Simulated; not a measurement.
# CdF5Sn, a composed functional: a self-consistent calculation at fixed positions

Program: an electronic-structure code (development build), plane waves with its own PAW datasets. The cell is a crystal's, with a point defect. It was generated, and needn't be a real material.

## Input

Lengths are in Å, energies in eV and positions fractional. Keys for the starting density, mixing and convergence are left out.

```yaml
crystal:
  lattice:
    - [5.347628, 0.009678, -0.00765]
    - [-2.665432, 4.619441, 0.011253]
    - [-2.677767, 1.544152, 4.718057]
  atoms:
    - { symbol: Cd, position: [0.485899, 0.487627, 0.483234] }
    - { symbol: F, position: [0.411065, 0.983817, 0.246022] }
    - { symbol: F, position: [0.793214, 0.56861, 0.23912] }
    - { symbol: F, position: [0.570558, 0.027451, 0.752198] }
    - { symbol: F, position: [0.98236, 0.78723, 0.76979] }
    - { symbol: F, position: [0.187535, 0.40885, 0.77152] }
    - { symbol: Sn, position: [0.0416, 0.987391, 0.017811] }
kpoints:
  mp_grid: { grid: [4, 4, 4], shift: [0.0, 0.0, 0.0] }
magnetization:
  spin_polarized: false
scf:
  occupations: { method: tetrahedron }
  lower_state_search: "off"
hamiltonian:
  pseudopotentials: { kind: paw }
  xc: { exchange: r2scan, correlation: pbe }
total_charge: -1
basis:
  ecutwfc: 500
```

## Result

- Free energy: -18349.1096 eV per cell, -2621.3014 eV per atom (its zero depends on the PAW datasets)
- Valence electrons: 70
- k-points at the start of the run: 36
- Spin: not polarised

Electrons near each atom are the smooth valence density's integral over a sphere (radii in Å: Cd 1.40, F 0.96, Sn 1.40). The spheres may overlap, only waves up to 11 Å⁻¹ are summed, and the values aren't ionic charges.

| Atom | Electrons |
|---|---|
| Cd 1 | 18.47 |
| F 2 | 6.88 |
| F 3 | 6.76 |
| F 4 | 6.72 |
| F 5 | 6.78 |
| F 6 | 6.77 |
| Sn 7 | 12.99 |

Long-wave Fourier components of the smooth valence density, as its integral over the cell times exp(-iG·r), in electrons:

| h k l | d, Å | Re | Im |
|---|---|---|---|
| 0 0 1 | 4.712 | -3.57 | 3.31 |
| 1 0 0 | 4.405 | -6.80 | -3.83 |
| 1 -1 -1 | 4.399 | 5.16 | -2.70 |
| 0 1 0 | 4.391 | -2.94 | 4.32 |
| 1 0 -1 | 3.878 | 20.9 | -8.17 |
| 0 1 1 | 3.875 | 25.5 | 4.78 |
| 1 -1 0 | 3.861 | 17.2 | -9.69 |
| 1 -1 -2 | 2.813 | 27.6 | 1.87 |
| 1 0 1 | 2.809 | 24.9 | 4.93 |
| 0 1 -1 | 2.803 | 18.5 | -0.06 |
| 1 1 0 | 2.675 | 4.21 | 4.63 |
| 2 -1 -1 | 2.674 | 9.66 | -7.11 |
| 1 -2 -1 | 2.667 | 9.22 | 0.36 |
| 0 1 2 | 2.416 | -6.98 | -8.26 |

This state isn't known to be the ground state.
